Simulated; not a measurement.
# Eu2Sb2Ag2, a composed functional: a self-consistent calculation at fixed positions

Program: an electronic-structure code (development build), plane waves with its own PAW datasets. The cell is a known structure type with other elements put in, at an estimated volume. It was generated, and needn't be a real material.

## Input

Lengths are in Å, energies in eV and positions fractional. Keys for the starting density, mixing and convergence are left out.

```yaml
crystal:
  lattice:
    - [2.300605, 3.984765, 0.0]
    - [-2.300605, 3.984765, 0.0]
    - [0.0, 0.0, 8.259968]
  atoms:
    - { symbol: Eu, position: [0.0, 0.0, 0.0] }
    - { symbol: Eu, position: [0.0, 0.0, 0.5] }
    - { symbol: Sb, position: [0.3333, 0.3334, 0.25] }
    - { symbol: Sb, position: [0.6666, 0.6667, 0.75] }
    - { symbol: Ag, position: [0.3333, 0.3334, 0.75] }
    - { symbol: Ag, position: [0.6666, 0.6667, 0.25] }
kpoints:
  mp_grid: { grid: [5, 5, 2], shift: [0.0, 0.0, 0.0] }
magnetization:
  spin_polarized: false
scf:
  occupations: { method: gaussian, width: 0.0786 }
  lower_state_search: "off"
hamiltonian:
  pseudopotentials: { kind: paw }
  xc:
    exchange: { pbe: { weight: 1.0, kappa: 1.095, mu: 0.1216 } }
    correlation: { pbe: { weight: 1.0, beta: 0.0722 } }
basis:
  ecutwfc: 420
```

## Result

- Free energy: -45102.6557 eV per cell, -7517.1093 eV per atom (its zero depends on the PAW datasets)
- Energy extrapolated to zero smearing: -45102.4326 eV per cell
- Valence electrons: 102
- k-points at the start of the run: 18
- Spin: not polarised

Electrons near each atom are the smooth valence density's integral over a sphere (radii in Å: Eu 1.40, Sb 1.40, Ag 1.40). The spheres may overlap, only waves up to 11 Å⁻¹ are summed, and the values aren't ionic charges.

| Atom | Electrons |
|---|---|
| Eu 1 | 14.69 |
| Eu 2 | 14.69 |
| Sb 3 | 13.27 |
| Sb 4 | 13.27 |
| Ag 5 | 18.23 |
| Ag 6 | 18.23 |

Long-wave Fourier components of the smooth valence density, as its integral over the cell times exp(-iG·r), in electrons:

| h k l | d, Å | Re | Im |
|---|---|---|---|
| 0 0 2 | 4.130 | -28.0 | 0.00 |
| 1 1 0 | 3.985 | -2.05 | 0.00 |
| 0 1 0 | 3.985 | -2.06 | 0.01 |
| 1 0 0 | 3.985 | -2.06 | -0.01 |
| 1 1 1 | 3.589 | -6.83 | 0.00 |
| 1 1 -1 | 3.589 | 6.83 | 0.00 |
| 0 1 1 | 3.589 | 6.83 | 0.00 |
| 0 1 -1 | 3.589 | -6.83 | 0.00 |
| 1 0 1 | 3.589 | 6.83 | 0.00 |
| 1 0 -1 | 3.589 | -6.83 | 0.00 |
| 1 1 2 | 2.868 | 39.1 | 0.00 |
| 1 1 -2 | 2.868 | 39.1 | 0.00 |
| 0 1 2 | 2.868 | 39.1 | -0.01 |
| 0 1 -2 | 2.868 | 39.1 | -0.01 |

This state isn't known to be the ground state.
